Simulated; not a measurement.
# Na2Eu2As2S8, PBE: a self-consistent calculation at fixed positions

Program: an electronic-structure code (development build), plane waves with its own PAW datasets. The cell is strained, with displaced atoms. It was generated, and needn't be a real material.

## Input

Lengths are in Å, energies in eV and positions fractional. Keys for the starting density, mixing and convergence are left out.

```yaml
crystal:
  lattice:
    - [-10.348825, 0.094907, 0.10126]
    - [0.013031, -5.101982, 3.417636]
    - [-0.08153, 5.067071, 3.366217]
  atoms:
    - { symbol: Na, position: [0.727105, 0.773888, 0.403966] }
    - { symbol: Na, position: [0.258988, 0.415047, 0.764967] }
    - { symbol: Eu, position: [0.485612, 0.075894, 0.051678] }
    - { symbol: Eu, position: [0.013434, 0.02182, 0.044748] }
    - { symbol: As, position: [0.261398, 0.773012, 0.329491] }
    - { symbol: As, position: [0.757323, 0.366628, 0.765417] }
    - { symbol: S, position: [0.416757, 0.593633, 0.163001] }
    - { symbol: S, position: [0.576896, 0.196486, 0.611541] }
    - { symbol: S, position: [0.070211, 0.628838, 0.177567] }
    - { symbol: S, position: [0.94092, 0.163202, 0.602177] }
    - { symbol: S, position: [0.265419, 0.871047, 0.703866] }
    - { symbol: S, position: [0.746612, 0.718552, 0.847575] }
    - { symbol: S, position: [0.736931, 0.342941, 0.15727] }
    - { symbol: S, position: [0.214904, 0.13202, 0.332123] }
kpoints:
  mp_grid: { grid: [2, 3, 3], shift: [0.0, 0.5, 0.0] }
magnetization:
  spin_polarized: false
scf:
  occupations: { method: fermi_dirac }
  lower_state_search: "off"
hamiltonian:
  pseudopotentials: { kind: paw }
  xc: pbe
basis:
  ecutwfc: 420
```

## Result

- Free energy: -37432.0076 eV per cell, -2673.7148 eV per atom (its zero depends on the PAW datasets)
- Energy extrapolated to zero smearing: -37431.0945 eV per cell
- Valence electrons: 130
- k-points at the start of the run: 10
- Spin: not polarised

Electrons near each atom are the smooth valence density's integral over a sphere (radii in Å: Na 1.40, Eu 1.40, As 1.40, S 1.32). The spheres may overlap, only waves up to 11 Å⁻¹ are summed, and the values aren't ionic charges.

| Atom | Electrons |
|---|---|
| Na 1 | 8.31 |
| Na 2 | 8.28 |
| Eu 3 | 14.63 |
| Eu 4 | 14.66 |
| As 5 | 14.86 |
| As 6 | 14.53 |
| S 7 | 5.60 |
| S 8 | 5.35 |
| S 9 | 5.32 |
| S 10 | 5.25 |
| S 11 | 5.44 |
| S 12 | 5.51 |
| S 13 | 5.25 |
| S 14 | 5.42 |

Long-wave Fourier components of the smooth valence density, as its integral over the cell times exp(-iG·r), in electrons:

| h k l | d, Å | Re | Im |
|---|---|---|---|
| 1 0 0 | 10.346 | -1.44 | -3.20 |
| 0 1 0 | 5.670 | 13.3 | -3.19 |
| 0 0 1 | 5.615 | 14.4 | -5.45 |
| 2 0 0 | 5.173 | -20.7 | -0.57 |
| 0 1 -1 | 5.084 | -13.6 | 3.78 |
| 1 0 1 | 4.992 | -17.1 | 2.10 |
| 1 1 0 | 4.986 | 17.8 | -7.02 |
| 1 -1 0 | 4.959 | -11.8 | -11.4 |
| 1 0 -1 | 4.880 | 17.6 | 0.85 |
| 1 -1 1 | 4.597 | 2.07 | -5.91 |
| 1 1 -1 | 4.529 | -1.11 | 6.75 |
| 2 0 1 | 3.857 | 24.4 | -10.6 |
| 2 1 0 | 3.834 | 29.2 | -17.2 |
| 2 -1 0 | 3.809 | 29.4 | 12.8 |

This state isn't known to be the ground state.
